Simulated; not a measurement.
# Mo2O8Cl2Fe2, PBE: a self-consistent calculation at fixed positions

Program: an electronic-structure code (development build), plane waves with its own PAW datasets. The cell is strained, with displaced atoms. It was generated, and needn't be a real material.

## Input

Lengths are in Å, energies in eV and positions fractional. Keys for the starting density, mixing and convergence are left out.

```yaml
crystal:
  lattice:
    - [6.628881, 0.046872, 0.03072]
    - [0.046872, 6.688415, -0.064859]
    - [0.023385, -0.049372, 5.021554]
  atoms:
    - { symbol: Mo, position: [0.736773, 0.259414, 0.002986], spin: 2.0 }
    - { symbol: Mo, position: [0.244321, 0.743183, 0.984799], spin: -2.0 }
    - { symbol: O, position: [0.252888, 0.958357, 0.171425] }
    - { symbol: O, position: [0.52565, 0.251683, 0.210116] }
    - { symbol: O, position: [0.242892, 0.522067, 0.215633] }
    - { symbol: O, position: [0.975748, 0.230206, 0.205596] }
    - { symbol: O, position: [0.733072, 0.033089, 0.7904] }
    - { symbol: O, position: [0.029255, 0.765633, 0.794195] }
    - { symbol: O, position: [0.754197, 0.448505, 0.777703] }
    - { symbol: O, position: [0.466529, 0.767694, 0.788073] }
    - { symbol: Cl, position: [0.240299, 0.247774, 0.709892] }
    - { symbol: Cl, position: [0.759812, 0.726389, 0.290068] }
    - { symbol: Fe, position: [0.262288, 0.245959, 0.295515], spin: 4.0 }
    - { symbol: Fe, position: [0.759461, 0.75187, 0.719788], spin: -4.0 }
kpoints:
  mp_grid: { grid: [3, 3, 4], shift: [0.0, 0.5, 0.0] }
magnetization:
  spin_polarized: true
scf:
  occupations: { method: fermi_dirac }
hamiltonian:
  pseudopotentials: { kind: paw }
  xc: pbe
basis:
  ecutwfc: 420
```

## Result

- Free energy: -25572.1186 eV per cell, -1826.5799 eV per atom (its zero depends on the PAW datasets)
- Energy extrapolated to zero smearing: -25572.1018 eV per cell
- Valence electrons: 122
- k-points at the start of the run: 19
- Spin: collinear
- Total spin moment of the cell: about 0.0 μB

Electrons near each atom are the smooth valence density's integral over a sphere (radii in Å: Mo 1.40, O 0.95, Cl 1.28, Fe 1.40). The spheres may overlap, only waves up to 11 Å⁻¹ are summed, and the values aren't ionic charges. The spin moments are the program's own, from other spheres that don't overlap.

| Atom | Electrons | Spin moment, μB |
|---|---|---|
| Mo 1 | 14.14 | 0.01 |
| Mo 2 | 14.37 | 0.01 |
| O 3 | 5.80 | 0.04 |
| O 4 | 5.85 | 0.07 |
| O 5 | 5.67 | 0.10 |
| O 6 | 5.64 | 0.09 |
| O 7 | 5.70 | -0.10 |
| O 8 | 5.84 | -0.09 |
| O 9 | 5.78 | -0.04 |
| O 10 | 5.74 | -0.07 |
| Cl 11 | 6.31 | 0.19 |
| Cl 12 | 6.27 | -0.18 |
| Fe 13 | 16.35 | 3.35 |
| Fe 14 | 16.06 | -3.46 |

Long-wave Fourier components of the smooth valence density, as its integral over the cell times exp(-iG·r), in electrons:

| h k l | d, Å | Re | Im |
|---|---|---|---|
| 0 1 0 | 6.687 | 0.40 | -0.83 |
| 1 0 0 | 6.628 | -0.30 | -0.52 |
| 0 0 1 | 5.021 | 23.7 | 1.62 |
| 1 1 0 | 4.741 | -8.30 | 2.13 |
| 1 -1 0 | 4.674 | 7.47 | -4.12 |
| 0 1 -1 | 4.053 | 33.1 | -0.44 |
| 1 0 1 | 4.021 | -30.6 | 0.88 |
| 1 0 -1 | 3.984 | 30.0 | -1.40 |
| 0 1 1 | 3.978 | -30.4 | 3.12 |
| 1 1 -1 | 3.459 | 26.2 | -0.54 |
| 1 -1 1 | 3.457 | -27.6 | -3.75 |
| 1 1 1 | 3.435 | 27.1 | 0.42 |
| 1 -1 -1 | 3.387 | -25.5 | 0.93 |
| 0 2 0 | 3.344 | -49.6 | 1.60 |

This state isn't known to be the ground state.
